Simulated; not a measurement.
# LiBiF6, a composed functional: a self-consistent calculation at fixed positions

Program: an electronic-structure code (development build), plane waves with its own PAW datasets. The cell matches entry 1527496 of the Crystallography Open Database, at 0.998 times its volume per atom.

## Input

Lengths are in Å, energies in eV and positions fractional. Keys for the starting density, mixing and convergence are left out.

```yaml
crystal:
  lattice:
    - [5.177949, 0.0, 0.0]
    - [-2.588974, 4.484238, 0.0]
    - [0.0, -2.989488, 4.660584]
  atoms:
    - { symbol: Li, position: [0.5, 0.0, 0.5] }
    - { symbol: Bi, position: [0.0, 0.0, 0.0] }
    - { symbol: F, position: [0.399, 0.214, 0.24] }
    - { symbol: F, position: [0.026, 0.425, 0.24] }
    - { symbol: F, position: [0.815, 0.841, 0.24] }
    - { symbol: F, position: [0.601, 0.786, 0.76] }
    - { symbol: F, position: [0.974, 0.575, 0.76] }
    - { symbol: F, position: [0.185, 0.159, 0.76] }
kpoints:
  mp_grid: { grid: [3, 3, 2], shift: [0, 0, 0] }
magnetization:
  spin_polarized: false
scf:
  occupations: { method: fermi_dirac }
hamiltonian:
  pseudopotentials: { kind: paw }
  xc: { exchange: pbe, correlation: pbe, exx: { coeff: 0.25 } }
basis:
  ecutwfc: 420
```

## Result

The hybrid ran on the mesh above. Its free energy and density were then corrected to a 4×5×4 mesh, by adding the change that a PBE run showed between the two meshes.

- Free energy: -17450.3531 eV per cell, -2181.2941 eV per atom (its zero depends on the PAW datasets)
- Valence electrons: 60
- k-points at the start of the run: 10
- Spin: not polarised

Electrons near each atom are the smooth valence density's integral over a sphere (radii in Å: Li 1.40, Bi 1.40, F 0.96). The spheres may overlap, only waves up to 11 Å⁻¹ are summed, and the values aren't ionic charges.

| Atom | Electrons |
|---|---|
| Li 1 | 2.30 |
| Bi 2 | 14.15 |
| F 3 | 6.80 |
| F 4 | 6.80 |
| F 5 | 6.80 |
| F 6 | 6.80 |
| F 7 | 6.80 |
| F 8 | 6.80 |

Long-wave Fourier components of the smooth valence density, as its integral over the cell times exp(-iG·r), in electrons:

| h k l | d, Å | Re | Im |
|---|---|---|---|
| 0 0 1 | 4.661 | 11.0 | 0.00 |
| 0 1 -1 | 4.270 | 15.4 | 0.00 |
| 1 -1 0 | 4.270 | 15.4 | 0.00 |
| 1 0 0 | 4.270 | 15.4 | 0.00 |
| 0 1 0 | 3.775 | 9.75 | 0.00 |
| 1 0 -1 | 3.775 | 9.75 | 0.00 |
| 1 -1 1 | 3.775 | 9.75 | 0.00 |
| 0 1 -2 | 2.757 | 10.9 | 0.00 |
| 1 0 1 | 2.757 | 10.9 | 0.00 |
| 1 -1 -1 | 2.757 | 10.9 | 0.00 |
| 1 -2 1 | 2.589 | -4.98 | 0.00 |
| 1 1 -1 | 2.589 | -4.99 | 0.00 |
| 2 -1 0 | 2.589 | -4.99 | 0.00 |
| 0 1 1 | 2.373 | -1.38 | 0.00 |

This state isn't known to be the ground state.
